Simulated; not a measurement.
# Ta2Cu6C4, a composed functional +U: a self-consistent calculation at fixed positions

Program: an electronic-structure code (development build), plane waves with its own PAW datasets. The cell is a known structure type with other elements put in, at an estimated volume. It was generated, and needn't be a real material.

## Input

Lengths are in Å, energies in eV and positions fractional. Keys for the starting density, mixing and convergence are left out.

```yaml
crystal:
  lattice:
    - [1.531455, 2.652557, 0.0]
    - [-1.531455, 2.652557, 0.0]
    - [0.0, 0.0, 17.617781]
  atoms:
    - { symbol: Ta, position: [0.0, 0.0, 0.25] }
    - { symbol: Ta, position: [0.0, 0.0, 0.75] }
    - { symbol: Cu, position: [0.3333, 0.3334, 0.3654] }
    - { symbol: Cu, position: [0.6666, 0.6667, 0.8654] }
    - { symbol: Cu, position: [0.3333, 0.3334, 0.1346] }
    - { symbol: Cu, position: [0.6667, 0.6667, 0.6346] }
    - { symbol: Cu, position: [0.0, 0.0, 0.0] }
    - { symbol: Cu, position: [0.0, 0.0, 0.5] }
    - { symbol: C, position: [0.6667, 0.6666, 0.0723] }
    - { symbol: C, position: [0.3334, 0.3333, 0.5723] }
    - { symbol: C, position: [0.6667, 0.6666, 0.4277] }
    - { symbol: C, position: [0.3333, 0.3333, 0.9277] }
kpoints:
  mp_grid: { grid: [7, 7, 1], shift: [0.0, 0.0, 0.0] }
magnetization:
  spin_polarized: false
scf:
  occupations: { method: cold, width: 0.2329 }
  lower_state_search: "off"
hamiltonian:
  pseudopotentials: { kind: paw }
  xc: { exchange: r2scan, correlation: pbesol }
  hubbard:
    projectors: all-electron-ortho-atomic
    sites: [{ species: Cu, l: d, u_eff: 5.01 }]
basis:
  ecutwfc: 500
```

## Result

- Free energy: -60716.7660 eV per cell, -5059.7305 eV per atom (its zero depends on the PAW datasets)
- Energy extrapolated to zero smearing: -60716.7604 eV per cell
- Valence electrons: 156
- k-points at the start of the run: 16
- Spin: not polarised

Electrons near each atom are the smooth valence density's integral over a sphere (radii in Å: Ta 1.40, Cu 1.40, C 1.06). The spheres may overlap, only waves up to 11 Å⁻¹ are summed, and the values aren't ionic charges.

| Atom | Electrons |
|---|---|
| Ta 1 | 11.06 |
| Ta 2 | 11.06 |
| Cu 3 | 19.06 |
| Cu 4 | 19.06 |
| Cu 5 | 19.06 |
| Cu 6 | 19.06 |
| Cu 7 | 18.84 |
| Cu 8 | 18.84 |
| C 9 | 3.49 |
| C 10 | 3.49 |
| C 11 | 3.49 |
| C 12 | 3.49 |

Eigenvalues of the Hubbard occupation matrices (for one spin):

- Cu 3 3d: 0.93 0.93 0.98 0.99 0.99
- Cu 4 3d: 0.93 0.93 0.98 0.99 0.99
- Cu 5 3d: 0.93 0.93 0.98 0.99 0.99
- Cu 6 3d: 0.93 0.93 0.98 0.99 0.99
- Cu 7 3d: 0.89 0.89 0.99 0.99 0.99
- Cu 8 3d: 0.89 0.89 0.99 0.99 0.99

Long-wave Fourier components of the smooth valence density, as its integral over the cell times exp(-iG·r), in electrons:

| h k l | d, Å | Re | Im |
|---|---|---|---|
| 0 0 2 | 8.809 | 13.3 | 0.00 |
| 0 0 4 | 4.404 | -15.9 | 0.00 |
| 0 0 6 | 2.936 | 28.3 | 0.00 |
| 0 1 0 | 2.653 | 6.89 | 0.01 |
| 1 0 0 | 2.653 | 6.91 | 0.00 |
| 1 1 0 | 2.653 | 6.91 | 0.00 |
| 0 1 1 | 2.623 | -32.5 | 0.01 |
| 0 1 -1 | 2.623 | 32.5 | -0.01 |
| 1 0 1 | 2.623 | -32.5 | -0.01 |
| 1 0 -1 | 2.623 | 32.5 | 0.00 |
| 1 1 1 | 2.623 | 32.5 | -0.01 |
| 1 1 -1 | 2.623 | -32.5 | 0.00 |
| 0 1 2 | 2.540 | 17.6 | 0.00 |
| 0 1 -2 | 2.540 | 17.6 | 0.00 |

This state isn't known to be the ground state.
